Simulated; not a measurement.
# Se2Ni3Pt, r2SCAN +U: a self-consistent calculation at fixed positions

Program: an electronic-structure code (development build), plane waves with its own PAW datasets. The cell is a crystal's, with a point defect. It was generated, and needn't be a real material.

## Input

Lengths are in Å, energies in eV and positions fractional. Keys for the starting density, mixing and convergence are left out.

```yaml
crystal:
  lattice:
    - [4.445726, 0.000931, -0.000144]
    - [-0.049503, 4.444603, 0.000356]
    - [-0.050588, -0.050657, 4.444879]
  atoms:
    - { symbol: Se, position: [0.250638, 0.243017, 0.25911] }
    - { symbol: Se, position: [0.744003, 0.771577, 0.749806] }
    - { symbol: Ni, position: [0.505677, 0.241634, 0.746113], spin: 2.0 }
    - { symbol: Ni, position: [0.763599, 0.503044, 0.249829], spin: 2.0 }
    - { symbol: Ni, position: [0.252923, 0.770405, 0.493235], spin: -2.0 }
    - { symbol: Pt, position: [0.71431, 0.996357, 0.186119] }
  symmetry: { detect: false, time_reversal: true }
kpoints:
  mp_grid: { grid: [4, 4, 4], shift: [0.0, 0.0, 0.0] }
magnetization:
  spin_polarized: true
scf:
  occupations: { method: fermi_dirac, width: 0.0519 }
  lower_state_search: "off"
hamiltonian:
  pseudopotentials: { kind: paw }
  xc: r2scan
  hubbard:
    projectors: all-electron-ortho-atomic
    sites: [{ species: Ni, l: d, u_eff: 5.8 }]
total_charge: -1
basis:
  ecutwfc: 500
```

## Result

- Free energy: -41004.9729 eV per cell, -6834.1622 eV per atom (its zero depends on the PAW datasets)
- Energy extrapolated to zero smearing: -41004.9712 eV per cell
- Valence electrons: 105
- k-points at the start of the run: 36
- Spin: collinear
- Total spin moment of the cell: about 1.0 μB

Electrons near each atom are the smooth valence density's integral over a sphere (radii in Å: Se 1.40, Ni 1.38, Pt 1.40). The spheres may overlap, only waves up to 11 Å⁻¹ are summed, and the values aren't ionic charges. The spin moments are the program's own, from other spheres that don't overlap.

| Atom | Electrons | Spin moment, μB |
|---|---|---|
| Se 1 | 15.64 | 0.01 |
| Se 2 | 15.84 | 0.01 |
| Ni 3 | 17.90 | 0.86 |
| Ni 4 | 18.33 | 0.87 |
| Ni 5 | 17.78 | -0.88 |
| Pt 6 | 17.96 | 0.06 |

Long-wave Fourier components of the smooth valence density, as its integral over the cell times exp(-iG·r), in electrons:

| h k l | d, Å | Re | Im |
|---|---|---|---|
| 1 0 0 | 4.445 | -18.3 | 14.3 |
| 0 0 1 | 4.445 | -11.2 | -13.7 |
| 0 1 0 | 4.444 | 3.64 | 0.42 |
| 1 0 -1 | 3.161 | -1.03 | 32.1 |
| 0 1 -1 | 3.161 | 9.87 | -18.0 |
| 1 -1 0 | 3.160 | 3.90 | -16.8 |
| 1 1 0 | 3.126 | -12.9 | 9.59 |
| 0 1 1 | 3.125 | -4.56 | -7.53 |
| 1 0 1 | 3.125 | 0.20 | 5.69 |
| 1 1 -1 | 2.576 | 5.49 | 2.40 |
| 1 -1 -1 | 2.576 | 5.03 | 3.47 |
| 1 -1 1 | 2.575 | 17.5 | 7.13 |
| 1 1 1 | 2.538 | -30.9 | 7.69 |
| 2 0 0 | 2.223 | -35.4 | -2.36 |

This state isn't known to be the ground state.
